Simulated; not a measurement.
# Rb2Mn2O6, r2SCAN +U: a self-consistent calculation at fixed positions

Program: an electronic-structure code (development build), plane waves with its own PAW datasets. The cell is a known structure type with other elements put in, at an estimated volume. It was generated, and needn't be a real material.

## Input

Lengths are in Å, energies in eV and positions fractional. Keys for the starting density, mixing and convergence are left out.

```yaml
crystal:
  lattice:
    - [8.13242908, 0.0, 0.0]
    - [0.01093232, 4.06620462, 0.0]
    - [0.01093232, 0.01090254, 4.06618377]
  atoms:
    - { symbol: Rb, position: [0.0, 0.0, 0.0], spin: 0.0 }
    - { symbol: Rb, position: [0.5, 0.0, 0.0], spin: 0.0 }
    - { symbol: Mn, position: [0.2432, 0.4864, 0.4864], spin: 4.5 }
    - { symbol: Mn, position: [0.7432, 0.4864, 0.4864], spin: 4.5 }
    - { symbol: O, position: [0.25465, 0.5093, 0.0181], spin: 0.0 }
    - { symbol: O, position: [0.75465, 0.5093, 0.0181], spin: 0.0 }
    - { symbol: O, position: [0.00905, 0.5093, 0.5093], spin: 0.0 }
    - { symbol: O, position: [0.50905, 0.5093, 0.5093], spin: 0.0 }
    - { symbol: O, position: [0.25465, 0.0181, 0.5093], spin: 0.0 }
    - { symbol: O, position: [0.75465, 0.0181, 0.5093], spin: 0.0 }
kpoints:
  mp_grid: { grid: [3, 5, 5], shift: [0.5, 0.5, 0.5] }
magnetization:
  spin_polarized: true
scf:
  occupations: { method: fermi_dirac }
hamiltonian:
  pseudopotentials: { kind: paw }
  xc: r2scan
  hubbard:
    projectors: all-electron-ortho-atomic
    sites: [{ species: Mn, l: d, u_eff: 4.4 }]
basis:
  ecutwfc: 500
```

## Result

- Free energy: -17768.5513 eV per cell, -1776.8551 eV per atom (its zero depends on the PAW datasets)
- Energy extrapolated to zero smearing: -17768.4408 eV per cell
- Valence electrons: 84
- k-points at the start of the run: 24
- Spin: collinear
- Total spin moment of the cell: about 4.0 μB

Electrons near each atom are the smooth valence density's integral over a sphere (radii in Å: Rb 1.40, Mn 1.40, O 0.95). The spheres may overlap, only waves up to 11 Å⁻¹ are summed, and the values aren't ionic charges. The spin moments are the program's own, from other spheres that don't overlap.

| Atom | Electrons | Spin moment, μB |
|---|---|---|
| Rb 1 | 7.56 | 0.00 |
| Rb 2 | 7.56 | 0.00 |
| Mn 3 | 14.75 | 3.44 |
| Mn 4 | 14.75 | 3.44 |
| O 5 | 5.54 | -0.61 |
| O 6 | 5.54 | -0.61 |
| O 7 | 5.54 | -0.61 |
| O 8 | 5.54 | -0.61 |
| O 9 | 5.54 | -0.61 |
| O 10 | 5.54 | -0.61 |

Long-wave Fourier components of the smooth valence density, as its integral over the cell times exp(-iG·r), in electrons:

| h k l | d, Å | Re | Im |
|---|---|---|---|
| 0 0 1 | 4.066 | -22.2 | -2.00 |
| 0 1 0 | 4.066 | -22.2 | -2.00 |
| 2 0 0 | 4.066 | -22.2 | -2.00 |
| 0 1 1 | 2.879 | 19.0 | 5.41 |
| 2 0 1 | 2.879 | 19.0 | 5.41 |
| 2 1 0 | 2.879 | 19.0 | 5.41 |
| 0 1 -1 | 2.871 | 19.0 | 0.00 |
| 2 0 -1 | 2.871 | 19.0 | 0.00 |
| 2 -1 0 | 2.871 | 19.0 | 0.00 |
| 2 1 1 | 2.354 | 10.0 | -9.51 |
| 2 -1 1 | 2.345 | 9.97 | -3.18 |
| 2 1 -1 | 2.345 | 9.97 | -3.18 |
| 2 -1 -1 | 2.345 | 9.96 | 3.19 |
| 0 0 2 | 2.033 | 36.9 | -0.22 |

This state isn't known to be the ground state.
